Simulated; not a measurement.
# Sc2O4Cu2, PBE +U: a self-consistent calculation at fixed positions

Program: an electronic-structure code (development build), plane waves with its own PAW datasets. The cell matches entry 1531592 of the Crystallography Open Database, at 1.028 times its volume per atom.

## Input

Lengths are in Å, energies in eV and positions fractional. Keys for the starting density, mixing and convergence are left out.

```yaml
crystal:
  lattice:
    - [3.265872, 0.0, 0.0]
    - [-1.632936, 2.82832689, 0.0]
    - [0.0, 0.0, 11.47056184]
  atoms:
    - { symbol: Sc, position: [0.0, 0.0, 0.0] }
    - { symbol: Sc, position: [0.0, 0.0, 0.5] }
    - { symbol: O, position: [0.3333, 0.6667, 0.0894] }
    - { symbol: O, position: [0.6666, 0.3333, 0.5894] }
    - { symbol: O, position: [0.3333, 0.6667, 0.4106] }
    - { symbol: O, position: [0.6667, 0.3334, 0.9106] }
    - { symbol: Cu, position: [0.3333, 0.6667, 0.25], spin: 1, spin_axis: [0.0, 0.0, 1.0] }
    - { symbol: Cu, position: [0.6666, 0.3333, 0.75], spin: 1, spin_axis: [0.0, 0.0, 1.0] }
kpoints:
  mp_grid: { grid: [6, 6, 2], shift: [0.0, 0.0, 0.0] }
magnetization:
  noncollinear: true
  spin_orbit: false
scf:
  occupations: { method: gaussian, width: 0.1512 }
hamiltonian:
  pseudopotentials: { kind: paw }
  xc: pbe
  hubbard:
    projectors: all-electron-ortho-atomic
    sites: [{ species: Cu, l: d, u_eff: 5.58 }]
basis:
  ecutwfc: 420
```

## Result

- Free energy: -19799.3127 eV per cell, -2474.9141 eV per atom (its zero depends on the PAW datasets)
- Energy extrapolated to zero smearing: -19799.3127 eV per cell
- Valence electrons: 84
- k-points at the start of the run: 72
- Spin: spinor wavefunctions, with every site's spin moment under 0.01 μB

Electrons near each atom are the smooth valence density's integral over a sphere (radii in Å: Sc 1.40, O 0.95, Cu 1.40). The spheres may overlap, only waves up to 11 Å⁻¹ are summed, and the values aren't ionic charges.

| Atom | Electrons |
|---|---|
| Sc 1 | 9.84 |
| Sc 2 | 9.84 |
| O 3 | 5.75 |
| O 4 | 5.75 |
| O 5 | 5.75 |
| O 6 | 5.75 |
| Cu 7 | 18.94 |
| Cu 8 | 18.94 |

Eigenvalues of the Hubbard occupation matrices (spin and orbital together):

- Cu 7 3d: 0.89 0.89 1.00 1.00 1.00 1.00 1.00 1.00 1.00 1.00
- Cu 8 3d: 0.89 0.89 1.00 1.00 1.00 1.00 1.00 1.00 1.00 1.00

Long-wave Fourier components of the smooth valence density, as its integral over the cell times exp(-iG·r), in electrons:

| h k l | d, Å | Re | Im |
|---|---|---|---|
| 0 0 2 | 5.735 | -7.13 | 0.00 |
| 0 0 4 | 2.868 | 29.9 | 0.00 |
| 1 0 0 | 2.828 | -11.0 | -0.01 |
| 1 -1 0 | 2.828 | -11.0 | -0.01 |
| 0 1 0 | 2.828 | -11.0 | 0.00 |
| 1 0 1 | 2.746 | -32.0 | -0.01 |
| 1 0 -1 | 2.746 | 32.0 | 0.01 |
| 1 -1 1 | 2.746 | 32.0 | 0.01 |
| 1 -1 -1 | 2.746 | -32.0 | -0.01 |
| 0 1 1 | 2.746 | 32.0 | 0.00 |
| 0 1 -1 | 2.746 | -32.0 | 0.00 |
| 1 0 2 | 2.537 | 20.7 | 0.01 |
| 1 0 -2 | 2.537 | 20.7 | 0.00 |
| 1 -1 2 | 2.537 | 20.7 | 0.00 |

This state isn't known to be the ground state.
